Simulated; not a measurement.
# Mn2O4Na2, r2SCAN: a self-consistent calculation at fixed positions

Program: an electronic-structure code (development build), plane waves with its own PAW datasets. The cell is a known structure type with other elements put in, at an estimated volume. It was generated, and needn't be a real material.

## Input

Lengths are in Å, energies in eV and positions fractional. Keys for the starting density, mixing and convergence are left out.

```yaml
crystal:
  lattice:
    - [2.876041, 0.0, 0.0]
    - [-1.438021, 2.490729, 0.0]
    - [0.0, 0.0, 11.335787]
  atoms:
    - { symbol: Mn, position: [0.6667, 0.3333, 0.25] }
    - { symbol: Mn, position: [0.3334, 0.6667, 0.75] }
    - { symbol: O, position: [0.3333, 0.6667, 0.1418] }
    - { symbol: O, position: [0.6666, 0.3333, 0.6418] }
    - { symbol: O, position: [0.3333, 0.6667, 0.3582] }
    - { symbol: O, position: [0.6667, 0.3334, 0.8582] }
    - { symbol: Na, position: [0.0, 0.0, 0.0] }
    - { symbol: Na, position: [0.0, 0.0, 0.5] }
kpoints:
  mp_grid: { grid: [7, 7, 2], shift: [0.0, 0.0, 0.0] }
magnetization:
  spin_polarized: false
scf:
  occupations: { method: fermi_dirac }
  lower_state_search: "off"
hamiltonian:
  pseudopotentials: { kind: paw }
  xc: r2scan
basis:
  ecutwfc: 500
```

## Result

- Free energy: -13059.5913 eV per cell, -1632.4489 eV per atom (its zero depends on the PAW datasets)
- Energy extrapolated to zero smearing: -13059.4265 eV per cell
- Valence electrons: 72
- k-points at the start of the run: 50
- Spin: not polarised

Electrons near each atom are the smooth valence density's integral over a sphere (radii in Å: Mn 1.40, O 0.95, Na 1.40). The spheres may overlap, only waves up to 11 Å⁻¹ are summed, and the values aren't ionic charges.

| Atom | Electrons |
|---|---|
| Mn 1 | 14.83 |
| Mn 2 | 14.83 |
| O 3 | 5.68 |
| O 4 | 5.68 |
| O 5 | 5.68 |
| O 6 | 5.68 |
| Na 7 | 8.61 |
| Na 8 | 8.61 |

Long-wave Fourier components of the smooth valence density, as the integral over the cell of the density times exp(-iG·r), in electrons:

| h k l | d, Å | Re | Im |
|---|---|---|---|
| 0 0 2 | 5.668 | -15.0 | 0.00 |
| 0 0 4 | 2.834 | 17.1 | 0.00 |
| 0 1 0 | 2.491 | -4.57 | 0.00 |
| 1 -1 0 | 2.491 | -4.58 | 0.00 |
| 1 0 0 | 2.491 | -4.58 | 0.00 |
| 0 1 1 | 2.433 | -5.22 | 0.00 |
| 0 1 -1 | 2.433 | 5.22 | 0.00 |
| 1 -1 1 | 2.433 | -5.22 | 0.01 |
| 1 -1 -1 | 2.433 | 5.22 | -0.01 |
| 1 0 1 | 2.433 | 5.22 | -0.01 |
| 1 0 -1 | 2.433 | -5.21 | 0.01 |
| 0 1 2 | 2.280 | 21.6 | 0.00 |
| 0 1 -2 | 2.280 | 21.6 | 0.00 |
| 1 -1 2 | 2.280 | 21.6 | 0.00 |

This state isn't known to be the ground state. Spin polarisation was switched off, and a magnetic state may lie much lower.
